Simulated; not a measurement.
# In2Ca4Pb2, PBE: a self-consistent calculation at fixed positions

Program: an electronic-structure code (development build), plane waves with its own PAW datasets. The cell is a known structure type with other elements put in, at an estimated volume. It was generated, and needn't be a real material.

## Input

Lengths are in Å, energies in eV and positions fractional. Keys for the starting density, mixing and convergence are left out.

```yaml
crystal:
  lattice:
    - [3.87053, 0.0, 0.0]
    - [1.935265, -11.070242, 0.0]
    - [0.0, 0.0, -5.445262]
  atoms:
    - { symbol: In, position: [0.03863, 0.92274, 0.75] }
    - { symbol: In, position: [0.96137, 0.07726, 0.25] }
    - { symbol: Ca, position: [0.21876, 0.56248, 0.75] }
    - { symbol: Ca, position: [0.78124, 0.43752, 0.25] }
    - { symbol: Pb, position: [0.80094, 0.39812, 0.75] }
    - { symbol: Pb, position: [0.19906, 0.60188, 0.25] }
    - { symbol: Ca, position: [0.37994, 0.24012, 0.75] }
    - { symbol: Ca, position: [0.62006, 0.75988, 0.25] }
kpoints:
  mp_grid: { grid: [5, 2, 4], shift: [0.5, 0.5, 0.0] }
magnetization:
  spin_polarized: false
scf:
  occupations: { method: fermi_dirac }
  lower_state_search: "off"
hamiltonian:
  pseudopotentials: { kind: paw }
  xc: pbe
basis:
  ecutwfc: 420
```

## Result

- Free energy: -42271.0302 eV per cell, -5283.8788 eV per atom (its zero depends on the PAW datasets)
- Energy extrapolated to zero smearing: -42270.8997 eV per cell
- Valence electrons: 94
- k-points at the start of the run: 15
- Spin: not polarised

Electrons near each atom are the smooth valence density's integral over a sphere (radii in Å: In 1.40, Ca 1.40, Pb 1.40). The spheres may overlap, only waves up to 11 Å⁻¹ are summed, and the values aren't ionic charges.

| Atom | Electrons |
|---|---|
| In 1 | 11.30 |
| In 2 | 11.30 |
| Ca 3 | 8.88 |
| Ca 4 | 8.88 |
| Pb 5 | 12.63 |
| Pb 6 | 12.63 |
| Ca 7 | 8.67 |
| Ca 8 | 8.67 |

Long-wave Fourier components of the smooth valence density, as its integral over the cell times exp(-iG·r), in electrons:

| h k l | d, Å | Re | Im |
|---|---|---|---|
| 0 1 0 | 11.070 | -15.7 | 0.00 |
| 0 2 0 | 5.535 | 14.4 | 0.00 |
| 0 1 1 | 4.886 | 12.8 | 0.00 |
| 0 1 -1 | 4.886 | -12.8 | 0.00 |
| 0 2 1 | 3.882 | -22.2 | 0.00 |
| 0 2 -1 | 3.882 | 22.2 | 0.00 |
| 1 0 0 | 3.813 | 16.5 | 0.00 |
| 1 1 0 | 3.813 | 16.5 | 0.00 |
| 0 3 0 | 3.690 | 0.83 | 0.00 |
| 1 2 0 | 3.428 | -0.65 | 0.00 |
| 1 -1 0 | 3.428 | -0.65 | 0.00 |
| 1 0 1 | 3.123 | 8.28 | 0.00 |
| 1 0 -1 | 3.123 | -8.28 | 0.00 |
| 1 1 1 | 3.123 | -8.28 | 0.00 |

This state isn't known to be the ground state.
